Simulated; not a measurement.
# Sb4Cu2Pr2, PBE: a self-consistent calculation at fixed positions

Program: an electronic-structure code (development build), plane waves with its own PAW datasets. The cell is disordered. It was generated, and needn't be a real material.

## Input

Lengths are in Å, energies in eV and positions fractional. Keys for the starting density, mixing and convergence are left out.

```yaml
crystal:
  lattice:
    - [6.35709, 0.0254, 0.150254]
    - [0.504036, 5.057753, 0.183238]
    - [-0.762195, 0.542834, 6.202501]
  atoms:
    - { symbol: Sb, position: [0.614961, 0.146664, 0.611797] }
    - { symbol: Sb, position: [0.636762, 0.38735, 0.983374] }
    - { symbol: Cu, position: [0.663135, 0.657339, 0.486592] }
    - { symbol: Cu, position: [0.315374, 0.529781, 0.273451] }
    - { symbol: Pr, position: [0.098826, 0.371482, 0.679452] }
    - { symbol: Pr, position: [0.921927, 0.849372, 0.007582] }
    - { symbol: Sb, position: [0.421304, 0.026864, 0.20258] }
    - { symbol: Sb, position: [0.361957, 0.821214, 0.818652] }
kpoints:
  mp_grid: { grid: [3, 4, 3], shift: [0.0, 0.5, 0.0] }
magnetization:
  spin_polarized: false
scf:
  occupations: { method: fermi_dirac }
  lower_state_search: "off"
hamiltonian:
  pseudopotentials: { kind: paw }
  xc: pbe
basis:
  ecutwfc: 420
```

## Result

- Free energy: -53054.8762 eV per cell, -6631.8595 eV per atom (its zero depends on the PAW datasets)
- Energy extrapolated to zero smearing: -53054.3648 eV per cell
- Valence electrons: 124
- k-points at the start of the run: 18
- Spin: not polarised

Electrons near each atom are the smooth valence density's integral over a sphere (radii in Å: Sb 1.40, Cu 1.40, Pr 1.40). The spheres may overlap, only waves up to 11 Å⁻¹ are summed, and the values aren't ionic charges.

| Atom | Electrons |
|---|---|
| Sb 1 | 13.33 |
| Sb 2 | 13.32 |
| Cu 3 | 18.47 |
| Cu 4 | 18.46 |
| Pr 5 | 10.47 |
| Pr 6 | 10.52 |
| Sb 7 | 13.32 |
| Sb 8 | 13.40 |

Long-wave Fourier components of the smooth valence density, as its integral over the cell times exp(-iG·r), in electrons:

| h k l | d, Å | Re | Im |
|---|---|---|---|
| 1 0 0 | 6.286 | -36.8 | 0.12 |
| 0 0 1 | 6.197 | -2.13 | -1.02 |
| 0 1 0 | 5.021 | -12.0 | 9.75 |
| 1 0 -1 | 4.679 | 19.7 | -18.2 |
| 1 0 1 | 4.188 | -5.19 | 1.25 |
| 1 1 0 | 4.166 | 1.17 | 0.97 |
| 0 1 1 | 4.155 | 15.5 | 6.98 |
| 1 -1 0 | 3.719 | -3.61 | 2.61 |
| 0 1 -1 | 3.689 | 4.71 | -11.6 |
| 1 1 1 | 3.502 | 29.1 | 5.62 |
| 1 -1 -1 | 3.432 | -11.4 | -3.17 |
| 1 1 -1 | 3.414 | 5.25 | 5.22 |
| 2 0 0 | 3.143 | -8.70 | -4.45 |
| 0 0 2 | 3.098 | -0.54 | -3.56 |

This state isn't known to be the ground state.
